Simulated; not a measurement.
# Ge2Si8Cd2Li4, a composed functional: a self-consistent calculation at fixed positions

Program: an electronic-structure code (development build), plane waves with its own PAW datasets. The cell is a known structure type with other elements put in, then strained and with its atoms displaced. It was generated, and needn't be a real material.

## Input

Lengths are in Å, energies in eV and positions fractional. Keys for the starting density, mixing and convergence are left out.

```yaml
crystal:
  lattice:
    - [7.43602, -0.10487, 0.114924]
    - [-0.086392, 5.948751, -0.02178]
    - [0.088789, -0.020426, 5.547187]
  atoms:
    - { symbol: Ge, position: [0.499265, 0.19059, 0.001759] }
    - { symbol: Ge, position: [0.999595, 0.808576, 0.501104] }
    - { symbol: Si, position: [0.50001, 0.190466, 0.375999] }
    - { symbol: Si, position: [0.002072, 0.814962, 0.88367] }
    - { symbol: Si, position: [0.282628, 0.343658, 0.89312] }
    - { symbol: Si, position: [0.210415, 0.660409, 0.390007] }
    - { symbol: Si, position: [0.713992, 0.342865, 0.89391] }
    - { symbol: Si, position: [0.785611, 0.659978, 0.394317] }
    - { symbol: Cd, position: [0.99584, 0.175678, 0.997376] }
    - { symbol: Cd, position: [0.501664, 0.823349, 0.499484] }
    - { symbol: Li, position: [0.262238, 0.331882, 0.518325] }
    - { symbol: Li, position: [0.242733, 0.667764, 0.009044] }
    - { symbol: Li, position: [0.74303, 0.330461, 0.510361] }
    - { symbol: Li, position: [0.756305, 0.668993, 0.010064] }
    - { symbol: Si, position: [0.003123, 0.160113, 0.44034] }
    - { symbol: Si, position: [0.500396, 0.841902, 0.941819] }
kpoints:
  mp_grid: { grid: [3, 3, 3], shift: [0.5, 0.0, 0.0] }
magnetization:
  spin_polarized: false
scf:
  occupations: { method: fermi_dirac }
  lower_state_search: "off"
hamiltonian:
  pseudopotentials: { kind: paw }
  xc: { exchange: { rpw86: 0.16, slater: 0.84 }, correlation: pbe }
basis:
  ecutwfc: 420
```

## Result

- Free energy: -30211.3875 eV per cell, -1888.2117 eV per atom (its zero depends on the PAW datasets)
- Energy extrapolated to zero smearing: -30211.2565 eV per cell
- Valence electrons: 112
- k-points at the start of the run: 14
- Spin: not polarised

Electrons near each atom are the smooth valence density's integral over a sphere (radii in Å: Ge 1.40, Si 1.40, Cd 1.40, Li 1.40). The spheres may overlap, only waves up to 11 Å⁻¹ are summed, and the values aren't ionic charges.

| Atom | Electrons |
|---|---|
| Ge 1 | 14.45 |
| Ge 2 | 14.46 |
| Si 3 | 3.67 |
| Si 4 | 3.68 |
| Si 5 | 3.79 |
| Si 6 | 3.90 |
| Si 7 | 3.94 |
| Si 8 | 3.92 |
| Cd 9 | 19.24 |
| Cd 10 | 19.19 |
| Li 11 | 3.82 |
| Li 12 | 3.87 |
| Li 13 | 3.80 |
| Li 14 | 3.83 |
| Si 15 | 3.48 |
| Si 16 | 3.52 |

Long-wave Fourier components of the smooth valence density, as its integral over the cell times exp(-iG·r), in electrons:

| h k l | d, Å | Re | Im |
|---|---|---|---|
| 1 0 0 | 7.431 | 0.02 | 0.56 |
| 0 1 0 | 5.947 | 19.0 | 0.08 |
| 0 0 1 | 5.545 | 0.15 | 0.18 |
| 1 -1 0 | 4.709 | -0.05 | 5.51 |
| 1 1 0 | 4.580 | 0.22 | -4.96 |
| 1 0 1 | 4.512 | 7.67 | 0.82 |
| 1 0 -1 | 4.379 | 7.43 | -0.53 |
| 0 1 -1 | 4.069 | -0.99 | -40.9 |
| 0 1 1 | 4.042 | 1.28 | -40.7 |
| 2 0 0 | 3.716 | 43.9 | 0.48 |
| 1 -1 1 | 3.635 | 4.46 | 1.19 |
| 1 1 1 | 3.556 | 6.06 | 0.90 |
| 1 -1 -1 | 3.546 | 5.12 | -0.82 |
| 1 1 -1 | 3.507 | 5.51 | -0.74 |

This state isn't known to be the ground state.
